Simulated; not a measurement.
# V4O6, r2SCAN: a self-consistent calculation at fixed positions

Program: an electronic-structure code (development build), plane waves with its own PAW datasets. The cell is strained, with displaced atoms. It was generated, and needn't be a real material.

## Input

Lengths are in Å, energies in eV and positions fractional. Keys for the starting density, mixing and convergence are left out.

```yaml
crystal:
  lattice:
    - [5.47812901, 0.00644189, 0.00098453]
    - [3.23907168, 4.42931999, -0.02683106]
    - [3.23654, 1.62108429, 4.10244821]
  atoms:
    - { symbol: V, position: [0.10031886, 0.10096226, 0.11438445] }
    - { symbol: V, position: [0.41103944, 0.39039673, 0.39069862] }
    - { symbol: V, position: [0.90573857, 0.89742964, 0.90355312] }
    - { symbol: V, position: [0.58797062, 0.60245813, 0.60440436] }
    - { symbol: O, position: [0.70446603, 0.79271343, 0.25550835] }
    - { symbol: O, position: [0.25033813, 0.69296035, 0.80318946] }
    - { symbol: O, position: [0.79734342, 0.24000458, 0.71439065] }
    - { symbol: O, position: [0.30724668, 0.19867559, 0.73861289] }
    - { symbol: O, position: [0.74226553, 0.31274719, 0.19427905] }
    - { symbol: O, position: [0.20109615, 0.74672945, 0.30340739] }
kpoints:
  mp_grid: { grid: [5, 4, 5], shift: [0.5, 0.0, 0.0] }
magnetization:
  spin_polarized: false
scf:
  occupations: { method: fermi_dirac }
  lower_state_search: "off"
hamiltonian:
  pseudopotentials: { kind: paw }
  xc: r2scan
basis:
  ecutwfc: 500
```

## Result

- Free energy: -15055.5109 eV per cell, -1505.5511 eV per atom (its zero depends on the PAW datasets)
- Energy extrapolated to zero smearing: -15055.4156 eV per cell
- Valence electrons: 88
- k-points at the start of the run: 51
- Spin: not polarised

Electrons near each atom are the smooth valence density's integral over a sphere (radii in Å: V 1.40, O 0.95). The spheres may overlap, only waves up to 11 Å⁻¹ are summed, and the values aren't ionic charges.

| Atom | Electrons |
|---|---|
| V 1 | 16.81 |
| V 2 | 17.98 |
| V 3 | 17.85 |
| V 4 | 17.64 |
| O 5 | 6.57 |
| O 6 | 6.76 |
| O 7 | 6.52 |
| O 8 | 6.42 |
| O 9 | 6.72 |
| O 10 | 6.47 |

Long-wave Fourier components of the smooth valence density, as the integral over the cell of the density times exp(-iG·r), in electrons:

| h k l | d, Å | Re | Im |
|---|---|---|---|
| 1 1 1 | 4.669 | -0.17 | 0.77 |
| 0 1 0 | 4.127 | -0.24 | -0.12 |
| 0 0 1 | 4.112 | 0.15 | -0.93 |
| 1 0 0 | 4.093 | -1.08 | -0.24 |
| 1 1 0 | 3.675 | 21.5 | 0.69 |
| 1 0 1 | 3.674 | 20.9 | 0.33 |
| 0 1 1 | 3.644 | 18.4 | 0.31 |
| 1 2 1 | 2.721 | -33.1 | 0.05 |
| 2 1 1 | 2.713 | -32.1 | 1.17 |
| 1 1 2 | 2.712 | -33.5 | 1.51 |
| 0 1 -1 | 2.497 | 20.1 | 0.04 |
| 1 -1 0 | 2.478 | 20.8 | -1.07 |
| 1 0 -1 | 2.472 | 20.8 | 1.06 |
| 2 2 1 | 2.353 | -0.50 | 2.07 |

This state isn't known to be the ground state.
